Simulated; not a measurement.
# Ni2Cr4Nd2, PBE +U: a self-consistent calculation at fixed positions

Program: an electronic-structure code (development build), plane waves with its own PAW datasets. The cell is a known structure type with other elements put in, at an estimated volume. It was generated, and needn't be a real material.

## Input

Lengths are in Å, energies in eV and positions fractional. Keys for the starting density, mixing and convergence are left out.

```yaml
crystal:
  lattice:
    - [4.01565857, 0.0, 0.0]
    - [2.00782979, -8.41257556, 0.0]
    - [0.0, 0.0, -3.95914079]
  atoms:
    - { symbol: Ni, position: [0.416, 0.168, 0.5], spin: 2.0 }
    - { symbol: Ni, position: [0.584, 0.832, 0.5], spin: -2.0 }
    - { symbol: Cr, position: [0.0, 0.0, 0.5], spin: 3.0 }
    - { symbol: Nd, position: [0.136, 0.728, 0.0], spin: -3.0 }
    - { symbol: Nd, position: [0.864, 0.272, 0.0], spin: 3.0 }
    - { symbol: Cr, position: [0.288, 0.424, 0.5], spin: -3.0 }
    - { symbol: Cr, position: [0.712, 0.576, 0.5], spin: 3.0 }
    - { symbol: Cr, position: [0.5, 0.0, 0.0], spin: -3.0 }
kpoints:
  mp_grid: { grid: [5, 2, 5], shift: [0.5, 0.0, 0.5] }
magnetization:
  spin_polarized: true
scf:
  occupations: { method: cold, width: 0.0257 }
hamiltonian:
  pseudopotentials: { kind: paw }
  xc: pbe
  hubbard:
    projectors: all-electron-ortho-atomic
    sites:
      - { species: Cr, l: d, u_eff: 1.61 }
      - { species: Nd, l: f, u_eff: 2.82 }
      - { species: Ni, l: d, u_eff: 2.29 }
basis:
  ecutwfc: 420
```

## Result

- Free energy: -39841.5333 eV per cell, -4980.1917 eV per atom (its zero depends on the PAW datasets)
- Energy extrapolated to zero smearing: -39841.5335 eV per cell
- Valence electrons: 120
- k-points at the start of the run: 26 (the crystal's symmetry wasn't imposed)
- Spin: collinear
- Total spin moment of the cell: about -0.1 μB

Electrons near each atom are the smooth valence density's integral over a sphere (radii in Å: Ni 1.38, Cr 1.40, Nd 1.40). The spheres may overlap, only waves up to 11 Å⁻¹ are summed, and the values aren't ionic charges. The spin moments are the program's own, from other spheres that don't overlap.

| Atom | Electrons | Spin moment, μB |
|---|---|---|
| Ni 1 | 18.19 | -0.02 |
| Ni 2 | 18.19 | 0.09 |
| Cr 3 | 13.48 | 3.17 |
| Nd 4 | 11.62 | -3.10 |
| Nd 5 | 11.62 | 3.06 |
| Cr 6 | 13.61 | -2.82 |
| Cr 7 | 13.61 | 2.83 |
| Cr 8 | 13.52 | -3.21 |

Long-wave Fourier components of the smooth valence density, as its integral over the cell times exp(-iG·r), in electrons:

| h k l | d, Å | Re | Im |
|---|---|---|---|
| 0 1 0 | 8.413 | 16.6 | 0.00 |
| 0 2 0 | 4.206 | 1.79 | 0.00 |
| 0 0 1 | 3.959 | -35.0 | 0.00 |
| 1 1 0 | 3.906 | -20.0 | 0.01 |
| 1 0 0 | 3.906 | -20.0 | -0.01 |
| 0 1 1 | 3.582 | 1.89 | -0.01 |
| 0 1 -1 | 3.582 | 1.89 | -0.01 |
| 1 2 0 | 3.265 | 1.30 | 0.02 |
| 1 -1 0 | 3.265 | 1.30 | -0.02 |
| 0 2 1 | 2.883 | -8.68 | -0.01 |
| 0 2 -1 | 2.883 | -8.68 | -0.01 |
| 0 3 0 | 2.804 | -6.18 | 0.01 |
| 1 1 1 | 2.780 | 16.8 | 0.02 |
| 1 1 -1 | 2.780 | 16.8 | 0.01 |

This state isn't known to be the ground state. An open f shell has many self-consistent states, and a run often ends in a higher one.
